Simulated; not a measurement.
# Zr2Te2Ge2, HSE06: a self-consistent calculation at fixed positions

Program: an electronic-structure code (development build), plane waves with its own PAW datasets. The cell is strained, with displaced atoms. It was generated, and needn't be a real material.

## Input

Lengths are in Å, energies in eV and positions fractional. Keys for the starting density, mixing and convergence are left out.

```yaml
crystal:
  lattice:
    - [3.804842, -0.120928, 0.11231]
    - [-0.120928, 3.741434, -0.007426]
    - [0.252185, -0.016674, 8.438684]
  atoms:
    - { symbol: Zr, position: [0.945083, 0.490099, 0.236882] }
    - { symbol: Zr, position: [0.546164, 0.026578, 0.734269] }
    - { symbol: Te, position: [0.008408, 0.461704, 0.623658] }
    - { symbol: Te, position: [0.488733, 0.026657, 0.359366] }
    - { symbol: Ge, position: [0.015168, 0.99202, 0.996822] }
    - { symbol: Ge, position: [0.496455, 0.439658, 0.004224] }
kpoints:
  mp_grid: { grid: [3, 3, 1], shift: [0, 0, 0] }
magnetization:
  spin_polarized: false
scf:
  occupations: { method: methfessel_paxton, width: 0.2476 }
hamiltonian:
  pseudopotentials: { kind: paw }
  xc: hse06
basis:
  ecutwfc: 420
```

## Result

The hybrid ran on the mesh above. Its free energy and density were then corrected to a 5×5×2 mesh, by adding the change that a PBE run showed between the two meshes.

- Free energy: -30935.8441 eV per cell, -5155.9740 eV per atom (its zero depends on the PAW datasets)
- Valence electrons: 84
- k-points at the start of the run: 5
- Spin: not polarised

Electrons near each atom are the smooth valence density's integral over a sphere (radii in Å: Zr 1.40, Te 1.40, Ge 1.40). The spheres may overlap, only waves up to 11 Å⁻¹ are summed, and the values aren't ionic charges.

| Atom | Electrons |
|---|---|
| Zr 1 | 10.25 |
| Zr 2 | 10.18 |
| Te 3 | 14.46 |
| Te 4 | 14.41 |
| Ge 5 | 13.19 |
| Ge 6 | 13.21 |

Long-wave Fourier components of the smooth valence density, as its integral over the cell times exp(-iG·r), in electrons:

| h k l | d, Å | Re | Im |
|---|---|---|---|
| 0 0 1 | 8.428 | 6.40 | -1.17 |
| 0 0 2 | 4.214 | 4.64 | -3.29 |
| 1 0 0 | 3.794 | -0.13 | 2.06 |
| 0 1 0 | 3.736 | 0.80 | -9.70 |
| 1 0 1 | 3.539 | 0.54 | 2.66 |
| 0 1 -1 | 3.417 | -0.83 | 0.86 |
| 0 1 1 | 3.414 | 1.21 | -1.60 |
| 1 0 -1 | 3.385 | 0.12 | -3.42 |
| 1 0 2 | 2.906 | 2.81 | -21.7 |
| 0 0 3 | 2.809 | 32.5 | 2.09 |
| 0 1 -2 | 2.797 | -0.01 | -19.3 |
| 0 1 2 | 2.794 | -2.17 | 16.4 |
| 1 -1 0 | 2.751 | -9.40 | -4.96 |
| 1 0 -2 | 2.740 | 1.08 | 11.9 |

This state isn't known to be the ground state.
